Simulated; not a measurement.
# Rb4Se6, a composed functional: a self-consistent calculation at fixed positions

Program: an electronic-structure code (development build), plane waves with its own PAW datasets. The cell is a slab in vacuum. It was generated, and needn't be a real material.

## Input

Lengths are in Å, energies in eV and positions fractional. Keys for the starting density, mixing and convergence are left out.

```yaml
crystal:
  lattice:
    - [6.769124, 0.0, 0.0]
    - [-2.318636, -6.658192, 0.0]
    - [0.0, 0.0, 23.72909696]
  atoms:
    - { symbol: Rb, position: [0.861291, 0.121593, 0.5950301] }
    - { symbol: Rb, position: [0.102469, 0.895919, 0.42106644] }
    - { symbol: Se, position: [0.181479, 0.819007, 0.57976459] }
    - { symbol: Se, position: [0.767567, 0.184914, 0.42143167] }
    - { symbol: Se, position: [0.365006, 0.045997, 0.64178999] }
    - { symbol: Se, position: [0.621626, 0.951761, 0.47584637] }
    - { symbol: Se, position: [0.895471, 0.596947, 0.63922104] }
    - { symbol: Se, position: [0.071118, 0.422679, 0.47970598] }
    - { symbol: Rb, position: [0.465283, 0.581992, 0.35821001] }
    - { symbol: Rb, position: [0.54788, 0.435474, 0.52389162] }
kpoints:
  mp_grid: { grid: [3, 3, 1], shift: [0.0, 0.0, 0.0] }
magnetization:
  spin_polarized: false
scf:
  occupations: { method: fermi_dirac, width: 0.0943 }
  lower_state_search: "off"
hamiltonian:
  pseudopotentials: { kind: paw }
  xc: { exchange: pbe, correlation: vwn5 }
efield:
  axis: 3
  dipole_correction: true
basis:
  ecutwfc: 420
```

## Result

- Free energy: -46291.8000 eV per cell, -4629.1800 eV per atom (its zero depends on the PAW datasets)
- Energy extrapolated to zero smearing: -46291.7046 eV per cell
- Valence electrons: 132
- k-points at the start of the run: 5
- Spin: not polarised

Electrons near each atom are the smooth valence density's integral over a sphere (radii in Å: Rb 1.40, Se 1.40). The spheres may overlap, only waves up to 11 Å⁻¹ are summed, and the values aren't ionic charges.

| Atom | Electrons |
|---|---|
| Rb 1 | 7.47 |
| Rb 2 | 7.45 |
| Se 3 | 15.04 |
| Se 4 | 15.30 |
| Se 5 | 15.03 |
| Se 6 | 15.38 |
| Se 7 | 14.86 |
| Se 8 | 14.94 |
| Rb 9 | 7.43 |
| Rb 10 | 7.46 |

Long-wave Fourier components of the smooth valence density, as the integral over the cell of the density times exp(-iG·r), in electrons:

| h k l | d, Å | Re | Im |
|---|---|---|---|
| 0 0 1 | 23.729 | -109 | 15.6 |
| 0 0 2 | 11.864 | 54.9 | -17.2 |
| 0 0 3 | 7.910 | -2.52 | 1.60 |
| 0 1 0 | 6.658 | 13.0 | 1.60 |
| 0 1 1 | 6.411 | -19.4 | 6.29 |
| 0 1 -1 | 6.411 | -3.20 | -4.57 |
| 1 0 0 | 6.393 | 8.86 | 4.87 |
| 1 0 1 | 6.173 | 0.46 | 2.04 |
| 1 0 -1 | 6.173 | -17.4 | -13.3 |
| 0 0 4 | 5.932 | -22.3 | 21.3 |
| 0 1 2 | 5.806 | 20.4 | -11.4 |
| 0 1 -2 | 5.806 | -7.94 | -0.82 |
| 1 0 2 | 5.628 | -9.03 | -2.60 |
| 1 0 -2 | 5.628 | 21.8 | 16.4 |

This state isn't known to be the ground state.
